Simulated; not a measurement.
# Zn7As8, PBE: a self-consistent calculation at fixed positions

Program: an electronic-structure code (development build), plane waves with its own PAW datasets. The cell is a crystal's, with a point defect. It was generated, and needn't be a real material.

## Input

Lengths are in Å, energies in eV and positions fractional. Keys for the starting density, mixing and convergence are left out.

```yaml
crystal:
  lattice:
    - [5.697501, 3.064498, 0.046989]
    - [-3.981231, 6.445783, -0.088945]
    - [0.073204, -0.039938, 6.134054]
  atoms:
    - { symbol: Zn, position: [0.179225, 0.229118, 0.99275] }
    - { symbol: Zn, position: [0.139017, 0.775643, 0.052774] }
    - { symbol: Zn, position: [0.695921, 0.986654, 0.978097] }
    - { symbol: Zn, position: [0.702231, 0.503671, 0.984012] }
    - { symbol: Zn, position: [0.332178, 0.996327, 0.501966] }
    - { symbol: Zn, position: [0.882955, 0.264727, 0.524267] }
    - { symbol: Zn, position: [0.813297, 0.727631, 0.442154] }
    - { symbol: As, position: [0.227589, 0.246601, 0.411362] }
    - { symbol: As, position: [0.166761, 0.737192, 0.404816] }
    - { symbol: As, position: [0.642661, 0.003453, 0.341835] }
    - { symbol: As, position: [0.640654, 0.510486, 0.401402] }
    - { symbol: As, position: [0.321705, 0.018077, 0.924467] }
    - { symbol: As, position: [0.35363, 0.531315, 0.876537] }
    - { symbol: As, position: [0.862235, 0.260414, 0.897441] }
    - { symbol: As, position: [0.841512, 0.774335, 0.84302] }
kpoints:
  mp_grid: { grid: [3, 3, 3], shift: [0.0, 0.5, 0.0] }
magnetization:
  spin_polarized: false
scf:
  occupations: { method: fermi_dirac }
  lower_state_search: "off"
hamiltonian:
  pseudopotentials: { kind: paw }
  xc: pbe
basis:
  ecutwfc: 420
```

## Result

- Free energy: -62072.9786 eV per cell, -4138.1986 eV per atom (its zero depends on the PAW datasets)
- Energy extrapolated to zero smearing: -62072.8224 eV per cell
- Valence electrons: 204
- k-points at the start of the run: 14
- Spin: not polarised

Electrons near each atom are the smooth valence density's integral over a sphere (radii in Å: Zn 1.40, As 1.40). The spheres may overlap, only waves up to 11 Å⁻¹ are summed, and the values aren't ionic charges.

| Atom | Electrons |
|---|---|
| Zn 1 | 12.25 |
| Zn 2 | 11.78 |
| Zn 3 | 12.02 |
| Zn 4 | 11.64 |
| Zn 5 | 11.97 |
| Zn 6 | 11.43 |
| Zn 7 | 12.13 |
| As 8 | 14.11 |
| As 9 | 14.24 |
| As 10 | 14.21 |
| As 11 | 14.31 |
| As 12 | 14.61 |
| As 13 | 13.82 |
| As 14 | 14.52 |
| As 15 | 14.46 |

Long-wave Fourier components of the smooth valence density, as its integral over the cell times exp(-iG·r), in electrons:

| h k l | d, Å | Re | Im |
|---|---|---|---|
| 0 1 0 | 7.561 | 12.4 | 2.93 |
| 1 0 0 | 6.457 | 5.44 | 5.04 |
| 0 0 1 | 6.132 | 9.85 | -1.41 |
| 1 -1 0 | 5.061 | 4.11 | -13.3 |
| 0 1 -1 | 4.817 | -3.94 | 2.16 |
| 1 1 0 | 4.772 | -9.76 | -13.2 |
| 0 1 1 | 4.711 | 7.04 | -6.27 |
| 1 0 1 | 4.476 | -1.08 | 4.95 |
| 1 0 -1 | 4.417 | 5.30 | -7.73 |
| 1 -1 1 | 3.954 | -4.40 | 13.1 |
| 1 -1 -1 | 3.855 | 10.4 | 3.31 |
| 0 2 0 | 3.781 | -8.82 | -5.08 |
| 1 1 -1 | 3.774 | 2.43 | 1.44 |
| 1 1 1 | 3.758 | 14.6 | 10.1 |

This state isn't known to be the ground state.
